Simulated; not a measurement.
# TlCs2F6Mn, r2SCAN +U: a self-consistent calculation at fixed positions

Program: an electronic-structure code (development build), plane waves with its own PAW datasets. The cell is a known structure type with other elements put in, at an estimated volume. It was generated, and needn't be a real material.

## Input

Lengths are in Å, energies in eV and positions fractional. Keys for the starting density, mixing and convergence are left out.

```yaml
crystal:
  lattice:
    - [0.0, 4.669007, 4.669007]
    - [4.669007, 0.0, 4.669007]
    - [4.669007, 4.669007, 0.0]
  atoms:
    - { symbol: Tl, position: [0.5, 0.5, 0.5] }
    - { symbol: Cs, position: [0.25, 0.25, 0.25] }
    - { symbol: Cs, position: [0.75, 0.75, 0.75] }
    - { symbol: F, position: [0.782, 0.218, 0.218] }
    - { symbol: F, position: [0.218, 0.782, 0.218] }
    - { symbol: F, position: [0.218, 0.782, 0.782] }
    - { symbol: F, position: [0.782, 0.218, 0.782] }
    - { symbol: F, position: [0.218, 0.218, 0.782] }
    - { symbol: F, position: [0.782, 0.782, 0.218] }
    - { symbol: Mn, position: [0.0, 0.0, 0.0], spin: 4.5 }
kpoints:
  mp_grid: { grid: [4, 4, 4], shift: [0.0, 0.0, 0.0] }
magnetization:
  spin_polarized: true
scf:
  occupations: { method: fermi_dirac, width: 0.0261 }
hamiltonian:
  pseudopotentials: { kind: paw }
  xc: r2scan
  hubbard:
    projectors: all-electron-ortho-atomic
    sites: [{ species: Mn, l: d, u_eff: 4.57 }]
    double_counting: amf
basis:
  ecutwfc: 500
```

## Result

- Free energy: -31605.5285 eV per cell, -3160.5528 eV per atom (its zero depends on the PAW datasets)
- Energy extrapolated to zero smearing: -31605.5285 eV per cell
- Valence electrons: 88
- k-points at the start of the run: 36 (the crystal's symmetry wasn't imposed)
- Spin: collinear, with every site's spin moment under 0.01 μB

Electrons near each atom are the smooth valence density's integral over a sphere (radii in Å: Tl 1.40, Cs 1.40, F 0.96, Mn 1.40). The spheres may overlap, only waves up to 11 Å⁻¹ are summed, and the values aren't ionic charges.

| Atom | Electrons |
|---|---|
| Tl 1 | 11.15 |
| Cs 2 | 6.68 |
| Cs 3 | 6.68 |
| F 4 | 6.71 |
| F 5 | 6.70 |
| F 6 | 6.71 |
| F 7 | 6.70 |
| F 8 | 6.70 |
| F 9 | 6.70 |
| Mn 10 | 14.27 |

Eigenvalues of the Hubbard occupation matrices (spin up; spin down):

- Mn 10 3d: 0.05 0.15 0.23 0.99 1.00; 0.05 0.15 0.23 0.99 1.00

Long-wave Fourier components of the smooth valence density, as its integral over the cell times exp(-iG·r), in electrons:

| h k l | d, Å | Re | Im |
|---|---|---|---|
| 0 0 1 | 5.391 | 10.4 | 0.00 |
| 0 1 0 | 5.391 | 10.4 | 0.00 |
| 1 0 0 | 5.391 | 10.4 | 0.00 |
| 1 1 1 | 5.391 | 10.4 | 0.00 |
| 0 1 1 | 4.669 | 24.9 | 0.00 |
| 1 0 1 | 4.669 | 24.9 | 0.00 |
| 1 1 0 | 4.669 | 24.9 | 0.00 |
| 0 1 -1 | 3.301 | 15.6 | 0.00 |
| 1 0 -1 | 3.301 | 15.6 | 0.00 |
| 1 1 2 | 3.301 | 15.6 | 0.00 |
| 1 2 1 | 3.301 | 15.6 | 0.00 |
| 1 -1 0 | 3.301 | 15.6 | 0.00 |
| 2 1 1 | 3.301 | 15.6 | 0.00 |
| 0 1 2 | 2.816 | 1.41 | 0.00 |

This state isn't known to be the ground state.
